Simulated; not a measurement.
# Pb2Sb, a composed functional: a self-consistent calculation at fixed positions

Program: an electronic-structure code (development build), plane waves with its own PAW datasets. The cell is a known structure type with other elements put in, then strained and with its atoms displaced. It was generated, and needn't be a real material.

## Input

Lengths are in Å, energies in eV and positions fractional. Keys for the starting density, mixing and convergence are left out.

```yaml
crystal:
  lattice:
    - [-0.057855, 3.125326, 3.332328]
    - [3.362027, -0.094986, 3.36946]
    - [3.378584, 3.179016, -0.111544]
  atoms:
    - { symbol: Pb, position: [0.473315, 0.473064, 0.532848] }
    - { symbol: Sb, position: [0.007193, 0.906904, 0.035185] }
    - { symbol: Pb, position: [0.248125, 0.315662, 0.222068] }
kpoints:
  mp_grid: { grid: [5, 5, 5], shift: [0.0, 0.0, 0.0] }
magnetization:
  spin_polarized: false
scf:
  occupations: { method: gaussian, width: 0.0598 }
  lower_state_search: "off"
hamiltonian:
  pseudopotentials: { kind: paw }
  xc: { exchange: r2scan, correlation: pbe }
basis:
  ecutwfc: 500
```

## Result

- Free energy: -30331.4038 eV per cell, -10110.4679 eV per atom (its zero depends on the PAW datasets)
- Energy extrapolated to zero smearing: -30331.4016 eV per cell
- Valence electrons: 43
- k-points at the start of the run: 63
- Spin: not polarised

Electrons near each atom are the smooth valence density's integral over a sphere (radii in Å: Pb 1.40, Sb 1.40). The spheres may overlap, only waves up to 11 Å⁻¹ are summed, and the values aren't ionic charges.

| Atom | Electrons |
|---|---|
| Pb 1 | 12.26 |
| Sb 2 | 13.49 |
| Pb 3 | 12.61 |

Long-wave Fourier components of the smooth valence density, as its integral over the cell times exp(-iG·r), in electrons:

| h k l | d, Å | Re | Im |
|---|---|---|---|
| 0 0 1 | 3.915 | 2.90 | -9.70 |
| 0 1 0 | 3.894 | -4.01 | -4.27 |
| 1 0 0 | 3.829 | 1.56 | -11.3 |
| 1 1 1 | 3.744 | 2.92 | 11.0 |
| 1 1 0 | 3.403 | 8.59 | 11.1 |
| 0 1 1 | 3.398 | 9.36 | 5.15 |
| 1 0 1 | 3.197 | 9.15 | -4.27 |
| 1 0 -1 | 2.432 | 18.4 | 2.45 |
| 0 1 -1 | 2.385 | 14.9 | 4.09 |
| 1 2 1 | 2.378 | 14.3 | 3.88 |
| 1 -1 0 | 2.344 | 16.2 | -1.89 |
| 1 1 2 | 2.313 | 17.6 | -0.01 |
| 2 1 1 | 2.279 | 16.8 | 2.26 |
| 1 1 -1 | 2.077 | -2.01 | -1.94 |

This state isn't known to be the ground state.
